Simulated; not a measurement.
# Br4Na4Se4, a composed functional: a self-consistent calculation at fixed positions

Program: an electronic-structure code (development build), plane waves with its own PAW datasets. The cell is a known structure type with other elements put in, at an estimated volume. It was generated, and needn't be a real material.

## Input

Lengths are in Å, energies in eV and positions fractional. Keys for the starting density, mixing and convergence are left out.

```yaml
crystal:
  lattice:
    - [6.841597, 0.0, 0.0]
    - [-1.0985, 6.722864, 0.0]
    - [0.0, 0.0, 6.950037]
  atoms:
    - { symbol: Br, position: [0.0847, 0.2872, 0.116] }
    - { symbol: Br, position: [0.9153, 0.2128, 0.616] }
    - { symbol: Br, position: [0.9153, 0.7128, 0.884] }
    - { symbol: Br, position: [0.0847, 0.7872, 0.384] }
    - { symbol: Na, position: [0.3177, 0.2106, 0.4647] }
    - { symbol: Na, position: [0.6823, 0.2894, 0.9647] }
    - { symbol: Na, position: [0.6823, 0.7894, 0.5353] }
    - { symbol: Na, position: [0.3177, 0.7106, 0.0353] }
    - { symbol: Se, position: [0.5543, 0.0083, 0.2396] }
    - { symbol: Se, position: [0.4457, 0.4917, 0.7396] }
    - { symbol: Se, position: [0.4457, 0.9917, 0.7604] }
    - { symbol: Se, position: [0.5543, 0.5083, 0.2604] }
kpoints:
  mp_grid: { grid: [3, 3, 3], shift: [0.5, 0.0, 0.0] }
magnetization:
  spin_polarized: false
scf:
  occupations: { method: methfessel_paxton, width: 0.0101 }
  lower_state_search: "off"
hamiltonian:
  pseudopotentials: { kind: paw }
  xc: { exchange: r2scan, correlation: pbesol }
basis:
  ecutwfc: 500
```

## Result

- Free energy: -39097.3383 eV per cell, -3258.1115 eV per atom (its zero depends on the PAW datasets)
- Energy extrapolated to zero smearing: -39097.3382 eV per cell
- Valence electrons: 128
- k-points at the start of the run: 10
- Spin: not polarised

Electrons near each atom are the smooth valence density's integral over a sphere (radii in Å: Br 1.40, Na 1.40, Se 1.40). The spheres may overlap, only waves up to 11 Å⁻¹ are summed, and the values aren't ionic charges.

| Atom | Electrons |
|---|---|
| Br 1 | 5.95 |
| Br 2 | 5.95 |
| Br 3 | 5.95 |
| Br 4 | 5.95 |
| Na 5 | 8.37 |
| Na 6 | 8.37 |
| Na 7 | 8.37 |
| Na 8 | 8.37 |
| Se 9 | 14.71 |
| Se 10 | 14.71 |
| Se 11 | 14.71 |
| Se 12 | 14.71 |

Long-wave Fourier components of the smooth valence density, as its integral over the cell times exp(-iG·r), in electrons:

| h k l | d, Å | Re | Im |
|---|---|---|---|
| 1 0 0 | 6.752 | -48.1 | 0.00 |
| 1 0 1 | 4.843 | 5.07 | 0.00 |
| 1 0 -1 | 4.843 | -5.07 | 0.00 |
| 0 1 1 | 4.832 | -7.28 | 0.00 |
| 0 1 -1 | 4.832 | -7.28 | 0.00 |
| 1 -1 1 | 4.165 | -21.8 | 0.00 |
| 1 -1 -1 | 4.165 | -21.8 | 0.00 |
| 1 1 1 | 3.730 | 16.3 | 0.00 |
| 1 1 -1 | 3.730 | 16.3 | 0.00 |
| 0 0 2 | 3.475 | -19.9 | 0.00 |
| 2 0 0 | 3.376 | 24.6 | 0.00 |
| 0 2 0 | 3.361 | 9.57 | 0.00 |
| 1 -2 0 | 3.224 | -34.7 | 0.00 |
| 1 0 2 | 3.090 | 32.3 | 0.00 |

This state isn't known to be the ground state.
